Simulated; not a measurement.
# LaB6, PBEsol: a self-consistent calculation at fixed positions

Program: an electronic-structure code (development build), plane waves with its own PAW datasets. The cell is a known structure type with other elements put in, then strained and with its atoms displaced. It was generated, and needn't be a real material.

## Input

Lengths are in Å, energies in eV and positions fractional. Keys for the starting density, mixing and convergence are left out.

```yaml
crystal:
  lattice:
    - [4.036923, 0.075434, -0.031444]
    - [0.075434, 4.059575, -0.052632]
    - [-0.031444, -0.052632, 4.0989]
  atoms:
    - { symbol: La, position: [0.017426, 0.984618, 0.995255] }
    - { symbol: B, position: [0.191678, 0.506232, 0.500179] }
    - { symbol: B, position: [0.518541, 0.20274, 0.492618] }
    - { symbol: B, position: [0.818196, 0.506712, 0.504256] }
    - { symbol: B, position: [0.504694, 0.782104, 0.5225] }
    - { symbol: B, position: [0.481366, 0.505003, 0.189996] }
    - { symbol: B, position: [0.519644, 0.511963, 0.786895] }
kpoints:
  mp_grid: { grid: [5, 5, 5], shift: [0.0, 0.0, 0.0] }
magnetization:
  spin_polarized: false
scf:
  occupations: { method: fermi_dirac, width: 0.0901 }
  lower_state_search: "off"
hamiltonian:
  pseudopotentials: { kind: paw }
  xc: pbesol
basis:
  ecutwfc: 420
```

## Result

- Free energy: -7080.3776 eV per cell, -1011.4825 eV per atom (its zero depends on the PAW datasets)
- Energy extrapolated to zero smearing: -7080.3603 eV per cell
- Valence electrons: 29
- k-points at the start of the run: 63
- Spin: not polarised

Electrons near each atom are the smooth valence density's integral over a sphere (radii in Å: La 1.40, B 1.15). The spheres may overlap, only waves up to 11 Å⁻¹ are summed, and the values aren't ionic charges.

| Atom | Electrons |
|---|---|
| La 1 | 8.27 |
| B 2 | 3.81 |
| B 3 | 3.55 |
| B 4 | 3.85 |
| B 5 | 3.88 |
| B 6 | 3.55 |
| B 7 | 3.89 |

Long-wave Fourier components of the smooth valence density, as its integral over the cell times exp(-iG·r), in electrons:

| h k l | d, Å | Re | Im |
|---|---|---|---|
| 0 0 1 | 4.098 | -0.74 | 0.55 |
| 0 1 0 | 4.056 | -0.99 | 1.04 |
| 1 0 0 | 4.035 | -0.40 | -0.41 |
| 0 1 -1 | 2.920 | 5.39 | 0.24 |
| 1 1 0 | 2.915 | 4.86 | -0.14 |
| 1 0 -1 | 2.896 | 4.86 | -0.51 |
| 1 0 1 | 2.854 | 4.06 | -0.69 |
| 0 1 1 | 2.847 | 4.48 | 0.24 |
| 1 -1 0 | 2.809 | 4.23 | -0.48 |
| 1 1 -1 | 2.408 | 3.84 | -0.19 |
| 1 1 1 | 2.344 | 4.49 | 0.01 |
| 1 -1 1 | 2.325 | 4.04 | -0.37 |
| 1 -1 -1 | 2.309 | 3.90 | -0.62 |
| 0 0 2 | 2.049 | 2.98 | -0.24 |

This state isn't known to be the ground state.
